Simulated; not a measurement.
# Lu2, a composed functional: a self-consistent calculation at fixed positions

Program: an electronic-structure code (development build), plane waves with its own PAW datasets. The cell is a known structure type with other elements put in, at an estimated volume. It was generated, and needn't be a real material.

## Input

Lengths are in Å, energies in eV and positions fractional. Keys for the starting density, mixing and convergence are left out.

```yaml
crystal:
  lattice:
    - [1.82530386, 3.12684418, -0.03814692]
    - [-1.83792365, 3.13413009, -0.04022076]
    - [0.00328999, -0.07177971, 5.71007605]
  atoms:
    - { symbol: Lu, position: [0.260017, 0.424889, 0.280999] }
    - { symbol: Lu, position: [0.638786, 0.734468, 0.773156] }
kpoints:
  mp_grid: { grid: [6, 6, 3], shift: [0.0, 0.0, 0.5] }
magnetization:
  spin_polarized: false
scf:
  occupations: { method: fermi_dirac }
  lower_state_search: "off"
hamiltonian:
  pseudopotentials: { kind: paw }
  xc: { exchange: { b88: 0.45, slater: 0.55 }, correlation: lda }
basis:
  ecutwfc: 420
```

## Result

- Free energy: -29307.0865 eV per cell, -14653.5433 eV per atom (its zero depends on the PAW datasets)
- Energy extrapolated to zero smearing: -29307.0342 eV per cell
- Valence electrons: 50
- k-points at the start of the run: 56
- Spin: not polarised

Electrons near each atom are the smooth valence density's integral over a sphere (radii in Å: Lu 1.40). The spheres may overlap, only waves up to 11 Å⁻¹ are summed, and the values aren't ionic charges.

| Atom | Electrons |
|---|---|
| Lu 1 | 22.78 |
| Lu 2 | 22.78 |

Long-wave Fourier components of the smooth valence density, as its integral over the cell times exp(-iG·r), in electrons:

| h k l | d, Å | Re | Im |
|---|---|---|---|
| 0 0 1 | 5.709 | -1.08 | 0.18 |
| 0 1 0 | 3.167 | -17.4 | 9.54 |
| 1 0 0 | 3.156 | -12.5 | -4.10 |
| 1 1 0 | 3.130 | -19.2 | 3.55 |
| 0 0 2 | 2.854 | -31.3 | 11.1 |
| 0 1 -1 | 2.786 | 26.0 | -8.92 |
| 1 0 -1 | 2.776 | 27.0 | 14.4 |
| 1 1 -1 | 2.774 | -26.6 | 0.34 |
| 0 1 1 | 2.754 | -20.7 | 16.4 |
| 1 0 1 | 2.748 | -29.5 | -4.39 |
| 1 1 1 | 2.716 | 25.5 | -9.39 |
| 1 1 -2 | 2.136 | 15.9 | 2.53 |
| 0 1 -2 | 2.135 | 13.9 | -2.25 |
| 1 0 -2 | 2.130 | 6.95 | 5.38 |

This state isn't known to be the ground state.
